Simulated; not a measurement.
# NaH4, PBE: a self-consistent calculation at fixed positions

Program: an electronic-structure code (development build), plane waves with its own PAW datasets. The system is an isolated atom, molecule or cluster in a periodic box.

## Input

Lengths are in Å, energies in eV and positions fractional. Keys for the starting density, mixing and convergence are left out.

```yaml
crystal:
  lattice:
    - [10.605167, 0.0, 0.0]
    - [0.0, 10.523495, 0.0]
    - [0.0, 0.0, 10.746134]
  atoms:
    - { symbol: Na, position: [0.520682547, 0.541614008, 0.499505104] }
    - { symbol: H, position: [0.479687815, 0.362983936, 0.550539647] }
    - { symbol: H, position: [0.360188513, 0.637016064, 0.459309057] }
    - { symbol: H, position: [0.639811487, 0.542639324, 0.355463595] }
    - { symbol: H, position: [0.607782252, 0.628392933, 0.644536405] }
kpoints:
  mp_grid: { grid: [1, 1, 1], shift: [0.0, 0.0, 0.0] }
magnetization:
  spin_polarized: false
scf:
  occupations: { method: fermi_dirac, width: 0.0205 }
  lower_state_search: "off"
hamiltonian:
  pseudopotentials: { kind: paw }
  xc: pbe
total_charge: -1
basis:
  ecutwfc: 420
```

## Result

- Free energy: -1545.3547 eV per cell, -309.0709 eV per atom (its zero depends on the PAW datasets)
- Energy extrapolated to zero smearing: -1545.3162 eV per cell
- Valence electrons: 14
- k-points at the start of the run: 1
- Spin: not polarised

Electrons near each atom are the smooth valence density's integral over a sphere (radii in Å: Na 1.40, H 0.66). The spheres may overlap, only waves up to 11 Å⁻¹ are summed, and the values aren't ionic charges.

| Atom | Electrons |
|---|---|
| Na 1 | 8.42 |
| H 2 | 0.54 |
| H 3 | 0.53 |
| H 4 | 0.54 |
| H 5 | 0.53 |

Long-wave Fourier components of the smooth valence density, as its integral over the cell times exp(-iG·r), in electrons:

| h k l | d, Å | Re | Im |
|---|---|---|---|
| 0 0 1 | 10.746 | -12.3 | 0.04 |
| 1 0 0 | 10.605 | -12.1 | 1.71 |
| 0 1 0 | 10.524 | -11.8 | 3.40 |
| 1 0 1 | 7.548 | 10.9 | -1.31 |
| 1 0 -1 | 7.548 | 11.0 | -0.73 |
| 0 1 1 | 7.519 | 10.6 | -2.58 |
| 0 1 -1 | 7.519 | 10.4 | -3.07 |
| 1 1 0 | 7.470 | 9.90 | -4.33 |
| 1 -1 0 | 7.470 | 10.9 | 0.89 |
| 1 1 1 | 6.134 | -9.55 | 2.98 |
| 1 1 -1 | 6.134 | -9.07 | 3.81 |
| 1 -1 1 | 6.134 | -9.79 | -0.63 |
| 1 -1 -1 | 6.134 | -9.57 | -1.52 |
| 0 0 2 | 5.373 | 9.00 | -0.06 |

This state isn't known to be the ground state.
